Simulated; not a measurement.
# CdGd3, PBE: a self-consistent calculation at fixed positions

Program: an electronic-structure code (development build), plane waves with its own PAW datasets. The cell is a known structure type with other elements put in, at an estimated volume. It was generated, and needn't be a real material.

## Input

Lengths are in Å, energies in eV and positions fractional. Keys for the starting density, mixing and convergence are left out.

```yaml
crystal:
  lattice:
    - [5.919619, 0.0, 0.0]
    - [0.0, 5.919619, 0.0]
    - [0.0, 0.0, 5.919619]
  atoms:
    - { symbol: Cd, position: [0.0, 0.0, 0.0] }
    - { symbol: Gd, position: [0.5, 0.0, 0.5] }
    - { symbol: Gd, position: [0.0, 0.5, 0.5] }
    - { symbol: Gd, position: [0.5, 0.5, 0.0] }
kpoints:
  mp_grid: { grid: [3, 3, 3], shift: [0.5, 0.5, 0.5] }
magnetization:
  spin_polarized: false
scf:
  occupations: { method: fermi_dirac, width: 0.053 }
  lower_state_search: "off"
hamiltonian:
  pseudopotentials: { kind: paw }
  xc: pbe
basis:
  ecutwfc: 420
```

## Result

- Free energy: -36227.3329 eV per cell, -9056.8332 eV per atom (its zero depends on the PAW datasets)
- Energy extrapolated to zero smearing: -36226.6303 eV per cell
- Valence electrons: 74
- k-points at the start of the run: 4
- Spin: not polarised

Electrons near each atom are the smooth valence density's integral over a sphere (radii in Å: Cd 1.40, Gd 1.40). The spheres may overlap, only waves up to 11 Å⁻¹ are summed, and the values aren't ionic charges.

| Atom | Electrons |
|---|---|
| Cd 1 | 18.54 |
| Gd 2 | 15.71 |
| Gd 3 | 15.71 |
| Gd 4 | 15.71 |

Long-wave Fourier components of the smooth valence density, as its integral over the cell times exp(-iG·r), in electrons:

| h k l | d, Å | Re | Im |
|---|---|---|---|
| 0 0 1 | 5.920 | 2.72 | 0.00 |
| 0 1 0 | 5.920 | 2.72 | 0.00 |
| 1 0 0 | 5.920 | 2.72 | 0.00 |
| 0 1 1 | 4.186 | 3.04 | 0.00 |
| 0 1 -1 | 4.186 | 3.04 | 0.00 |
| 1 0 1 | 4.186 | 3.04 | 0.00 |
| 1 0 -1 | 4.186 | 3.04 | 0.00 |
| 1 1 0 | 4.186 | 3.04 | 0.00 |
| 1 -1 0 | 4.186 | 3.04 | 0.00 |
| 1 1 1 | 3.418 | 49.3 | 0.00 |
| 1 1 -1 | 3.418 | 49.3 | 0.00 |
| 1 -1 1 | 3.418 | 49.3 | 0.00 |
| 1 -1 -1 | 3.418 | 49.3 | 0.00 |
| 0 0 2 | 2.960 | 44.8 | 0.00 |

A later search on this cell and these settings reached a state 70 meV per atom lower, so the state above isn't the ground state.
